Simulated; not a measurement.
# Te4Sn4, r2SCAN: a self-consistent calculation at fixed positions

Program: an electronic-structure code (development build), plane waves with its own PAW datasets. The cell is a slab in vacuum. It was generated, and needn't be a real material.

## Input

Lengths are in Å, energies in eV and positions fractional. Keys for the starting density, mixing and convergence are left out.

```yaml
crystal:
  lattice:
    - [4.502463, 0.0, 0.0]
    - [2.323781, 3.737546, 0.0]
    - [0.0, 0.0, 30.6593058]
  atoms:
    - { symbol: Te, position: [0.809251, 0.752244, 0.3443601] }
    - { symbol: Te, position: [0.038491, 0.28573, 0.46504649] }
    - { symbol: Te, position: [0.467471, 0.493132, 0.58504607] }
    - { symbol: Te, position: [0.6595, 0.080237, 0.72275954] }
    - { symbol: Sn, position: [0.165703, 0.115423, 0.27724046] }
    - { symbol: Sn, position: [0.38272, 0.499165, 0.40380524] }
    - { symbol: Sn, position: [0.748185, 0.814643, 0.5277306] }
    - { symbol: Sn, position: [0.134643, 0.226936, 0.65132154] }
kpoints:
  mp_grid: { grid: [5, 5, 1], shift: [0.5, 0.5, 0.0] }
magnetization:
  spin_polarized: false
scf:
  occupations: { method: gaussian, width: 0.0112 }
  lower_state_search: "off"
hamiltonian:
  pseudopotentials: { kind: paw }
  xc: r2scan
efield:
  axis: 3
  dipole_correction: true
basis:
  ecutwfc: 500
```

## Result

- Free energy: -52132.9414 eV per cell, -6516.6177 eV per atom (its zero depends on the PAW datasets)
- Energy extrapolated to zero smearing: -52132.9405 eV per cell
- Valence electrons: 120
- k-points at the start of the run: 13
- Spin: not polarised

Electrons near each atom are the smooth valence density's integral over a sphere (radii in Å: Te 1.40, Sn 1.40). The spheres may overlap, only waves up to 11 Å⁻¹ are summed, and the values aren't ionic charges.

| Atom | Electrons |
|---|---|
| Te 1 | 14.07 |
| Te 2 | 14.15 |
| Te 3 | 14.09 |
| Te 4 | 13.92 |
| Sn 5 | 11.95 |
| Sn 6 | 12.10 |
| Sn 7 | 12.12 |
| Sn 8 | 11.97 |

Long-wave Fourier components of the smooth valence density, as its integral over the cell times exp(-iG·r), in electrons:

| h k l | d, Å | Re | Im |
|---|---|---|---|
| 0 0 1 | 30.659 | -76.3 | -0.74 |
| 0 0 2 | 15.330 | 1.42 | 1.99 |
| 0 0 3 | 10.220 | 21.6 | -1.48 |
| 0 0 4 | 7.665 | 2.39 | -1.98 |
| 0 0 5 | 6.132 | -12.2 | 4.61 |
| 0 0 6 | 5.110 | -5.26 | -2.20 |
| 0 0 7 | 4.380 | 12.0 | -3.21 |
| 1 1 0 | 3.890 | -15.3 | 1.58 |
| 1 1 1 | 3.859 | -3.09 | 5.80 |
| 1 1 -1 | 3.859 | 19.8 | -5.79 |
| 0 0 8 | 3.832 | 2.82 | 5.63 |
| 1 0 0 | 3.824 | 1.97 | 2.61 |
| 1 0 1 | 3.794 | -8.68 | -14.3 |
| 1 0 -1 | 3.794 | 6.72 | 11.4 |

This state isn't known to be the ground state.
